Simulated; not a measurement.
# ErLi2Si2, PBE: a self-consistent calculation at fixed positions

Program: an electronic-structure code (development build), plane waves with its own PAW datasets. The cell is a crystal's, with a point defect. It was generated, and needn't be a real material.

## Input

Lengths are in Å, energies in eV and positions fractional. Keys for the starting density, mixing and convergence are left out.

```yaml
crystal:
  lattice:
    - [-3.144596, -0.019423, 3.12615]
    - [3.305053, 0.002354, 3.286607]
    - [0.021777, 6.643788, -0.017069]
  atoms:
    - { symbol: Er, position: [0.485985, 0.523797, 0.561921] }
    - { symbol: Li, position: [0.985462, 0.904168, 0.532017] }
    - { symbol: Li, position: [0.46845, 0.49381, 0.023485] }
    - { symbol: Si, position: [0.990788, 0.441849, 0.2482] }
    - { symbol: Si, position: [0.51978, 0.064026, 0.782221] }
kpoints:
  mp_grid: { grid: [4, 4, 3], shift: [0.0, 0.5, 0.0] }
magnetization:
  spin_polarized: false
scf:
  occupations: { method: fermi_dirac }
  lower_state_search: "off"
hamiltonian:
  pseudopotentials: { kind: paw }
  xc: pbe
basis:
  ecutwfc: 420
```

## Result

- Free energy: -13764.7038 eV per cell, -2752.9408 eV per atom (its zero depends on the PAW datasets)
- Energy extrapolated to zero smearing: -13764.3997 eV per cell
- Valence electrons: 36
- k-points at the start of the run: 24
- Spin: not polarised

Electrons near each atom are the smooth valence density's integral over a sphere (radii in Å: Er 1.40, Li 1.40, Si 1.40). The spheres may overlap, only waves up to 11 Å⁻¹ are summed, and the values aren't ionic charges.

| Atom | Electrons |
|---|---|
| Er 1 | 20.04 |
| Li 2 | 2.62 |
| Li 3 | 2.66 |
| Si 4 | 2.87 |
| Si 5 | 3.06 |

Long-wave Fourier components of the smooth valence density, as its integral over the cell times exp(-iG·r), in electrons:

| h k l | d, Å | Re | Im |
|---|---|---|---|
| 0 0 1 | 6.644 | -17.6 | 7.59 |
| 0 1 0 | 4.661 | -18.2 | 2.00 |
| 1 0 0 | 4.434 | -17.6 | -1.36 |
| 0 1 1 | 3.817 | 10.6 | -5.89 |
| 0 1 -1 | 3.814 | 12.8 | -1.43 |
| 1 0 -1 | 3.703 | 10.5 | 9.61 |
| 1 0 1 | 3.674 | 11.0 | -8.01 |
| 0 0 2 | 3.322 | 12.0 | -11.7 |
| 1 -1 0 | 3.222 | 15.9 | 2.90 |
| 1 1 0 | 3.203 | 16.2 | 0.90 |
| 1 -1 -1 | 2.907 | -12.1 | -7.36 |
| 1 1 -1 | 2.892 | -12.2 | -5.27 |
| 1 -1 1 | 2.891 | -13.1 | 3.29 |
| 1 1 1 | 2.879 | -13.3 | 5.63 |

This state isn't known to be the ground state.
